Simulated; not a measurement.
# Cu4Pb2Pd4, r2SCAN +U: a self-consistent calculation at fixed positions

Program: an electronic-structure code (development build), plane waves with its own PAW datasets. The cell is a known structure type with other elements put in, then strained and with its atoms displaced. It was generated, and needn't be a real material.

## Input

Lengths are in Å, energies in eV and positions fractional. Keys for the starting density, mixing and convergence are left out.

```yaml
crystal:
  lattice:
    - [7.060128, -0.041374, 0.141241]
    - [-0.041374, 7.123787, -0.055502]
    - [0.066352, -0.026073, 3.361225]
  atoms:
    - { symbol: Cu, position: [0.181358, 0.679604, 0.511471] }
    - { symbol: Cu, position: [0.321121, 0.173349, 0.514391] }
    - { symbol: Cu, position: [0.836163, 0.309528, 0.480159] }
    - { symbol: Cu, position: [0.673396, 0.831149, 0.50146] }
    - { symbol: Pb, position: [0.002278, 0.99625, 0.00115] }
    - { symbol: Pb, position: [0.495321, 0.508875, 0.010464] }
    - { symbol: Pd, position: [0.382851, 0.880761, 0.00571] }
    - { symbol: Pd, position: [0.130835, 0.366161, 0.992506] }
    - { symbol: Pd, position: [0.621379, 0.129376, 0.99194] }
    - { symbol: Pd, position: [0.876683, 0.6241, 0.007783] }
kpoints:
  mp_grid: { grid: [3, 3, 5], shift: [0.0, 0.5, 0.0] }
magnetization:
  spin_polarized: false
scf:
  occupations: { method: gaussian, width: 0.0616 }
  lower_state_search: "off"
hamiltonian:
  pseudopotentials: { kind: paw }
  xc: r2scan
  hubbard:
    projectors: all-electron-ortho-atomic
    sites: [{ species: Cu, l: d, u_eff: 3.44 }]
basis:
  ecutwfc: 500
```

## Result

- Free energy: -78308.0095 eV per cell, -7830.8010 eV per atom (its zero depends on the PAW datasets)
- Energy extrapolated to zero smearing: -78308.0085 eV per cell
- Valence electrons: 176
- k-points at the start of the run: 23
- Spin: not polarised

Electrons near each atom are the smooth valence density's integral over a sphere (radii in Å: Cu 1.40, Pb 1.40, Pd 1.40). The spheres may overlap, only waves up to 11 Å⁻¹ are summed, and the values aren't ionic charges.

| Atom | Electrons |
|---|---|
| Cu 1 | 18.45 |
| Cu 2 | 18.51 |
| Cu 3 | 18.44 |
| Cu 4 | 18.45 |
| Pb 5 | 12.11 |
| Pb 6 | 12.09 |
| Pd 7 | 17.49 |
| Pd 8 | 17.40 |
| Pd 9 | 17.44 |
| Pd 10 | 17.33 |

Eigenvalues of the Hubbard occupation matrices (for one spin):

- Cu 1 3d: 0.98 0.98 0.99 0.99 1.00
- Cu 2 3d: 0.98 0.98 0.99 0.99 1.00
- Cu 3 3d: 0.98 0.98 0.99 0.99 1.00
- Cu 4 3d: 0.98 0.98 0.99 0.99 1.00

Long-wave Fourier components of the smooth valence density, as its integral over the cell times exp(-iG·r), in electrons:

| h k l | d, Å | Re | Im |
|---|---|---|---|
| 0 1 0 | 7.123 | 3.55 | -1.21 |
| 1 0 0 | 7.056 | -0.45 | -1.96 |
| 1 -1 0 | 5.041 | -22.2 | 3.54 |
| 1 1 0 | 4.985 | -22.9 | -0.90 |
| 0 2 0 | 3.561 | -22.2 | -1.64 |
| 2 0 0 | 3.528 | -17.6 | 1.54 |
| 0 0 1 | 3.359 | 6.19 | 0.28 |
| 1 -2 0 | 3.194 | 4.35 | -0.72 |
| 2 -1 0 | 3.175 | -8.95 | -1.78 |
| 1 2 0 | 3.165 | -10.9 | 0.05 |
| 2 1 0 | 3.147 | 8.82 | -0.82 |
| 1 0 1 | 3.080 | 2.42 | -0.35 |
| 0 1 -1 | 3.056 | -1.81 | -1.44 |
| 0 1 1 | 3.020 | -1.86 | 1.53 |

This state isn't known to be the ground state.
